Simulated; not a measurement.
# Pt23NiZn8, a composed functional: a self-consistent calculation at fixed positions

Program: an electronic-structure code (development build), plane waves with its own PAW datasets. The cell is a crystal's, with a point defect. It was generated, and needn't be a real material.

## Input

Lengths are in Å, energies in eV and positions fractional. Keys for the starting density, mixing and convergence are left out.

```yaml
crystal:
  lattice:
    - [7.977003, 4.16854, 0.166582]
    - [0.113341, 8.110399, 0.023359]
    - [0.154902, 0.023359, 7.717777]
  atoms:
    - { symbol: Pt, position: [0.974638, 0.251558, 0.25476] }
    - { symbol: Pt, position: [0.020101, 0.236095, 0.747902] }
    - { symbol: Pt, position: [0.009838, 0.75728, 0.249907] }
    - { symbol: Pt, position: [0.991029, 0.728952, 0.738939] }
    - { symbol: Pt, position: [0.487117, 0.006275, 0.292476] }
    - { symbol: Pt, position: [0.494733, 0.993423, 0.810663] }
    - { symbol: Pt, position: [0.488542, 0.488369, 0.256213] }
    - { symbol: Pt, position: [0.462424, 0.552639, 0.729194] }
    - { symbol: Pt, position: [0.256038, 0.374243, 0.258715] }
    - { symbol: Pt, position: [0.243313, 0.373488, 0.744937] }
    - { symbol: Pt, position: [0.260813, 0.865378, 0.248417] }
    - { symbol: Pt, position: [0.2553, 0.882424, 0.744894] }
    - { symbol: Pt, position: [0.741757, 0.135656, 0.233994] }
    - { symbol: Pt, position: [0.779964, 0.092136, 0.762063] }
    - { symbol: Pt, position: [0.75058, 0.629412, 0.254215] }
    - { symbol: Pt, position: [0.770971, 0.645775, 0.766576] }
    - { symbol: Pt, position: [0.262488, 0.120699, 0.996959] }
    - { symbol: Pt, position: [0.263262, 0.110671, 0.520727] }
    - { symbol: Pt, position: [0.244479, 0.648046, 0.02631] }
    - { symbol: Pt, position: [0.224139, 0.655431, 0.533482] }
    - { symbol: Ni, position: [0.760763, 0.396093, 0.982889] }
    - { symbol: Pt, position: [0.757958, 0.345147, 0.494438] }
    - { symbol: Pt, position: [0.754936, 0.885175, 0.027494] }
    - { symbol: Pt, position: [0.727809, 0.893871, 0.518772] }
    - { symbol: Zn, position: [0.00067, 0.014387, 0.006866] }
    - { symbol: Zn, position: [0.971084, 0.022197, 0.496447] }
    - { symbol: Zn, position: [0.98911, 0.495398, 0.963249] }
    - { symbol: Zn, position: [0.003632, 0.487065, 0.52683] }
    - { symbol: Zn, position: [0.512432, 0.251508, 0.019857] }
    - { symbol: Zn, position: [0.490957, 0.251217, 0.503072] }
    - { symbol: Zn, position: [0.519638, 0.758888, 0.96788] }
    - { symbol: Zn, position: [0.518391, 0.705837, 0.49652] }
kpoints:
  mp_grid: { grid: [3, 3, 3], shift: [0.0, 0.5, 0.0] }
magnetization:
  spin_polarized: false
scf:
  occupations: { method: fermi_dirac }
  lower_state_search: "off"
hamiltonian:
  pseudopotentials: { kind: paw }
  xc: { exchange: r2scan, correlation: pbesol }
basis:
  ecutwfc: 500
```

## Result

- Free energy: -321155.7991 eV per cell, -10036.1187 eV per atom (its zero depends on the PAW datasets)
- Energy extrapolated to zero smearing: -321155.3727 eV per cell
- Valence electrons: 528
- k-points at the start of the run: 14
- Spin: not polarised

Electrons near each atom are the smooth valence density's integral over a sphere (radii in Å: Pt 1.40, Ni 1.38, Zn 1.40). The spheres may overlap, only waves up to 11 Å⁻¹ are summed, and the values aren't ionic charges.

| Atom | Electrons |
|---|---|
| Pt 1 | 17.06 |
| Pt 2 | 17.18 |
| Pt 3 | 17.06 |
| Pt 4 | 17.42 |
| Pt 5 | 17.15 |
| Pt 6 | 17.45 |
| Pt 7 | 17.09 |
| Pt 8 | 17.22 |
| Pt 9 | 16.97 |
| Pt 10 | 17.13 |
| Pt 11 | 17.02 |
| Pt 12 | 17.28 |
| Pt 13 | 17.16 |
| Pt 14 | 17.06 |
| Pt 15 | 16.93 |
| Pt 16 | 17.36 |
| Pt 17 | 17.22 |
| Pt 18 | 17.20 |
| Pt 19 | 17.11 |
| Pt 20 | 17.26 |
| Ni 21 | 17.41 |
| Pt 22 | 17.12 |
| Pt 23 | 17.15 |
| Pt 24 | 17.06 |
| Zn 25 | 11.38 |
| Zn 26 | 11.55 |
| Zn 27 | 11.60 |
| Zn 28 | 11.44 |
| Zn 29 | 11.36 |
| Zn 30 | 11.37 |
| Zn 31 | 11.80 |
| Zn 32 | 11.54 |

Long-wave Fourier components of the smooth valence density, as the integral over the cell of the density times exp(-iG·r), in electrons:

| h k l | d, Å | Re | Im |
|---|---|---|---|
| 1 0 0 | 7.913 | 3.82 | -0.78 |
| 0 0 1 | 7.713 | -0.28 | 7.25 |
| 1 1 0 | 7.300 | -2.45 | -2.01 |
| 0 1 0 | 7.135 | 9.14 | 5.35 |
| 1 0 1 | 5.636 | 8.06 | 18.3 |
| 1 0 -1 | 5.418 | -6.05 | -4.06 |
| 1 1 1 | 5.363 | 2.92 | -21.7 |
| 0 1 -1 | 5.273 | 14.2 | 3.34 |
| 1 1 -1 | 5.243 | -15.0 | 11.4 |
| 0 1 1 | 5.203 | -7.02 | 2.16 |
| 2 1 0 | 4.480 | 3.35 | -1.60 |
| 1 -1 0 | 4.366 | -9.09 | 7.37 |
| 1 2 0 | 4.054 | -30.4 | 2.42 |
| 2 0 0 | 3.957 | -32.8 | 20.3 |

This state isn't known to be the ground state. Spin polarisation was switched off, and a magnetic state may lie much lower.
